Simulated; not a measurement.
# Al2Ta6, a composed functional: a self-consistent calculation at fixed positions

Program: an electronic-structure code (development build), plane waves with its own PAW datasets. The cell is a known structure type with other elements put in, at an estimated volume. It was generated, and needn't be a real material.

## Input

Lengths are in Å, energies in eV and positions fractional. Keys for the starting density, mixing and convergence are left out.

```yaml
crystal:
  lattice:
    - [5.629803, 0.0, 0.0]
    - [-2.814902, 4.875554, 0.0]
    - [0.0, 0.0, 4.503645]
  atoms:
    - { symbol: Al, position: [0.3333, 0.6667, 0.25] }
    - { symbol: Al, position: [0.6666, 0.3333, 0.75] }
    - { symbol: Ta, position: [0.833, 0.666, 0.25] }
    - { symbol: Ta, position: [0.167, 0.833, 0.75] }
    - { symbol: Ta, position: [0.334, 0.167, 0.25] }
    - { symbol: Ta, position: [0.167, 0.334, 0.75] }
    - { symbol: Ta, position: [0.833, 0.167, 0.25] }
    - { symbol: Ta, position: [0.666, 0.833, 0.75] }
kpoints:
  mp_grid: { grid: [4, 4, 4], shift: [0.0, 0.0, 0.0] }
magnetization:
  spin_polarized: false
scf:
  occupations: { method: fermi_dirac }
  lower_state_search: "off"
hamiltonian:
  pseudopotentials: { kind: paw }
  xc: { exchange: { rpw86: 0.75, b88: 0.25 }, correlation: lyp }
basis:
  ecutwfc: 420
```

## Result

- Free energy: -60990.1432 eV per cell, -7623.7679 eV per atom (its zero depends on the PAW datasets)
- Energy extrapolated to zero smearing: -60990.0196 eV per cell
- Valence electrons: 84
- k-points at the start of the run: 21
- Spin: not polarised

Electrons near each atom are the smooth valence density's integral over a sphere (radii in Å: Al 1.40, Ta 1.40). The spheres may overlap, only waves up to 11 Å⁻¹ are summed, and the values aren't ionic charges.

| Atom | Electrons |
|---|---|
| Al 1 | 2.75 |
| Al 2 | 2.75 |
| Ta 3 | 11.67 |
| Ta 4 | 11.67 |
| Ta 5 | 11.67 |
| Ta 6 | 11.67 |
| Ta 7 | 11.67 |
| Ta 8 | 11.67 |

Long-wave Fourier components of the smooth valence density, as its integral over the cell times exp(-iG·r), in electrons:

| h k l | d, Å | Re | Im |
|---|---|---|---|
| 0 1 0 | 4.876 | 8.05 | 0.00 |
| 1 0 0 | 4.876 | 8.04 | 0.00 |
| 1 -1 0 | 4.876 | 8.04 | 0.00 |
| 0 1 1 | 3.308 | -11.4 | 0.00 |
| 0 1 -1 | 3.308 | 11.4 | 0.00 |
| 1 0 1 | 3.308 | 11.4 | 0.00 |
| 1 0 -1 | 3.308 | -11.4 | 0.00 |
| 1 -1 1 | 3.308 | -11.4 | 0.00 |
| 1 -1 -1 | 3.308 | 11.4 | 0.00 |
| 1 1 0 | 2.815 | -11.3 | 0.00 |
| 1 -2 0 | 2.815 | -11.3 | 0.00 |
| 2 -1 0 | 2.815 | -11.3 | 0.00 |
| 0 2 0 | 2.438 | -15.2 | 0.00 |
| 2 0 0 | 2.438 | -15.2 | 0.00 |

This state isn't known to be the ground state.
